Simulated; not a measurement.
# BrSr2N, r2SCAN: a self-consistent calculation at fixed positions

Program: an electronic-structure code (development build), plane waves with its own PAW datasets. The cell is disordered. It was generated, and needn't be a real material.

## Input

Lengths are in Å, energies in eV and positions fractional. Keys for the starting density, mixing and convergence are left out.

```yaml
crystal:
  lattice:
    - [4.624155, 0.411172, -0.414812]
    - [-0.65891, 4.300239, -0.218799]
    - [0.624469, -0.016611, 4.757095]
  atoms:
    - { symbol: Br, position: [0.652996, 0.068614, 0.073925] }
    - { symbol: Sr, position: [0.192652, 0.024254, 0.48791] }
    - { symbol: Sr, position: [0.690982, 0.538125, 0.677664] }
    - { symbol: "N", position: [0.305473, 0.589851, 0.09357] }
kpoints:
  mp_grid: { grid: [4, 4, 4], shift: [0.0, 0.5, 0.5] }
magnetization:
  spin_polarized: false
scf:
  occupations: { method: gaussian, width: 0.1312 }
  lower_state_search: "off"
hamiltonian:
  pseudopotentials: { kind: paw }
  xc: r2scan
basis:
  ecutwfc: 500
```

## Result

- Free energy: -10287.3738 eV per cell, -2571.8434 eV per atom (its zero depends on the PAW datasets)
- Energy extrapolated to zero smearing: -10287.3649 eV per cell
- Valence electrons: 32
- k-points at the start of the run: 32
- Spin: not polarised

Electrons near each atom are the smooth valence density's integral over a sphere (radii in Å: Br 1.40, Sr 1.40, N 1.02). The spheres may overlap, only waves up to 11 Å⁻¹ are summed, and the values aren't ionic charges.

| Atom | Electrons |
|---|---|
| Br 1 | 6.21 |
| Sr 2 | 8.10 |
| Sr 3 | 8.13 |
| N 4 | 4.47 |

Long-wave Fourier components of the smooth valence density, as the integral over the cell of the density times exp(-iG·r), in electrons:

| h k l | d, Å | Re | Im |
|---|---|---|---|
| 0 0 1 | 4.782 | -1.55 | 0.86 |
| 1 0 0 | 4.650 | -4.35 | -0.28 |
| 0 1 0 | 4.338 | 0.52 | 0.98 |
| 1 0 1 | 3.396 | -9.36 | 2.08 |
| 0 1 -1 | 3.332 | -2.14 | 5.17 |
| 1 0 -1 | 3.275 | 1.70 | 2.52 |
| 1 -1 0 | 3.264 | 1.69 | -3.24 |
| 0 1 1 | 3.105 | -3.30 | -3.45 |
| 1 1 0 | 3.087 | 3.93 | -4.14 |
| 1 -1 1 | 2.800 | -0.50 | 12.3 |
| 1 1 -1 | 2.625 | -4.47 | 9.66 |
| 1 -1 -1 | 2.602 | -9.53 | 4.97 |
| 1 1 1 | 2.563 | 5.57 | 7.78 |
| 0 0 2 | 2.391 | 3.27 | -5.82 |

This state isn't known to be the ground state.
